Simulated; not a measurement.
# Hg12Pt3Ca2Br2O6, r2SCAN: a self-consistent calculation at fixed positions

Program: an electronic-structure code (development build), plane waves with its own PAW datasets. The cell is a stack of two films. It was generated, and needn't be a real material.

## Input

Lengths are in Å, energies in eV and positions fractional. Keys for the starting density, mixing and convergence are left out.

```yaml
crystal:
  lattice:
    - [5.577495, -0.126762, -0.077105]
    - [-2.461426, 5.243346, 0.005971]
    - [-0.254699, -0.096901, 18.997808]
  atoms:
    - { symbol: Hg, position: [0.016353, 0.832897, 0.049021] }
    - { symbol: Hg, position: [0.551194, 0.318047, 0.283987] }
    - { symbol: Hg, position: [0.996161, 0.821376, 0.499539] }
    - { symbol: Hg, position: [0.493322, 0.307983, 0.056041] }
    - { symbol: Hg, position: [0.986062, 0.812063, 0.268247] }
    - { symbol: Hg, position: [0.499958, 0.307097, 0.498006] }
    - { symbol: Hg, position: [0.281028, 0.56537, 0.174311] }
    - { symbol: Hg, position: [0.733489, 0.051356, 0.39115] }
    - { symbol: Hg, position: [0.210348, 0.551147, 0.599959] }
    - { symbol: Hg, position: [0.765146, 0.037811, 0.161953] }
    - { symbol: Hg, position: [0.258819, 0.562087, 0.389361] }
    - { symbol: Hg, position: [0.778891, 0.065679, 0.601618] }
    - { symbol: Pt, position: [0.264067, 0.06846, 0.164546] }
    - { symbol: Pt, position: [0.774601, 0.579923, 0.386061] }
    - { symbol: Pt, position: [0.263027, 0.067503, 0.608481] }
    - { symbol: Ca, position: [0.804109, 0.241484, 0.798101] }
    - { symbol: Ca, position: [0.432337, 0.557484, 0.947262] }
    - { symbol: Br, position: [0.122778, 0.867438, 0.913337] }
    - { symbol: Br, position: [0.439004, 0.516966, 0.760037] }
    - { symbol: O, position: [0.463255, 0.217599, 0.703603] }
    - { symbol: O, position: [0.743598, 0.86528, 0.712274] }
    - { symbol: O, position: [0.079662, 0.504445, 0.70717] }
    - { symbol: O, position: [0.146905, 0.223742, 0.856728] }
    - { symbol: O, position: [0.44072, 0.831548, 0.856452] }
    - { symbol: O, position: [0.730747, 0.533576, 0.851476] }
kpoints:
  mp_grid: { grid: [4, 4, 1], shift: [0.0, 0.5, 0.5] }
magnetization:
  spin_polarized: false
scf:
  occupations: { method: gaussian, width: 0.137 }
  lower_state_search: "off"
hamiltonian:
  pseudopotentials: { kind: paw }
  xc: r2scan
basis:
  ecutwfc: 500
```

## Result

- Free energy: -216171.7439 eV per cell, -8646.8698 eV per atom (its zero depends on the PAW datasets)
- Energy extrapolated to zero smearing: -216171.7020 eV per cell
- Valence electrons: 364
- k-points at the start of the run: 8
- Spin: not polarised

Electrons near each atom are the smooth valence density's integral over a sphere (radii in Å: Hg 1.40, Pt 1.40, Ca 1.40, Br 1.40, O 0.95). The spheres may overlap, only waves up to 11 Å⁻¹ are summed, and the values aren't ionic charges.

| Atom | Electrons |
|---|---|
| Hg 1 | 18.67 |
| Hg 2 | 18.77 |
| Hg 3 | 18.78 |
| Hg 4 | 18.74 |
| Hg 5 | 18.72 |
| Hg 6 | 18.67 |
| Hg 7 | 18.56 |
| Hg 8 | 18.57 |
| Hg 9 | 18.59 |
| Hg 10 | 18.60 |
| Hg 11 | 18.58 |
| Hg 12 | 18.57 |
| Pt 13 | 17.17 |
| Pt 14 | 17.23 |
| Pt 15 | 17.04 |
| Ca 16 | 8.57 |
| Ca 17 | 8.48 |
| Br 18 | 5.96 |
| Br 19 | 5.77 |
| O 20 | 5.49 |
| O 21 | 5.40 |
| O 22 | 5.49 |
| O 23 | 5.47 |
| O 24 | 5.44 |
| O 25 | 5.49 |

Long-wave Fourier components of the smooth valence density, as its integral over the cell times exp(-iG·r), in electrons:

| h k l | d, Å | Re | Im |
|---|---|---|---|
| 0 0 1 | 18.992 | -44.8 | -49.3 |
| 0 0 2 | 9.496 | 5.51 | -31.0 |
| 0 0 3 | 6.330 | -13.5 | 0.87 |
| 0 1 0 | 5.186 | 7.29 | -5.57 |
| 0 1 -1 | 5.017 | -6.50 | 4.98 |
| 1 0 0 | 4.993 | -5.03 | -10.2 |
| 0 1 1 | 4.989 | 16.1 | 0.75 |
| 1 0 -1 | 4.864 | -16.1 | -15.9 |
| 1 -1 0 | 4.829 | 23.8 | -33.0 |
| 1 0 1 | 4.795 | -0.74 | -13.4 |
| 0 0 4 | 4.748 | -41.5 | -8.41 |
| 1 -1 -1 | 4.700 | 42.6 | 3.89 |
| 1 -1 1 | 4.660 | -13.7 | -20.5 |
| 0 1 -2 | 4.573 | 20.1 | 51.4 |

This state isn't known to be the ground state.
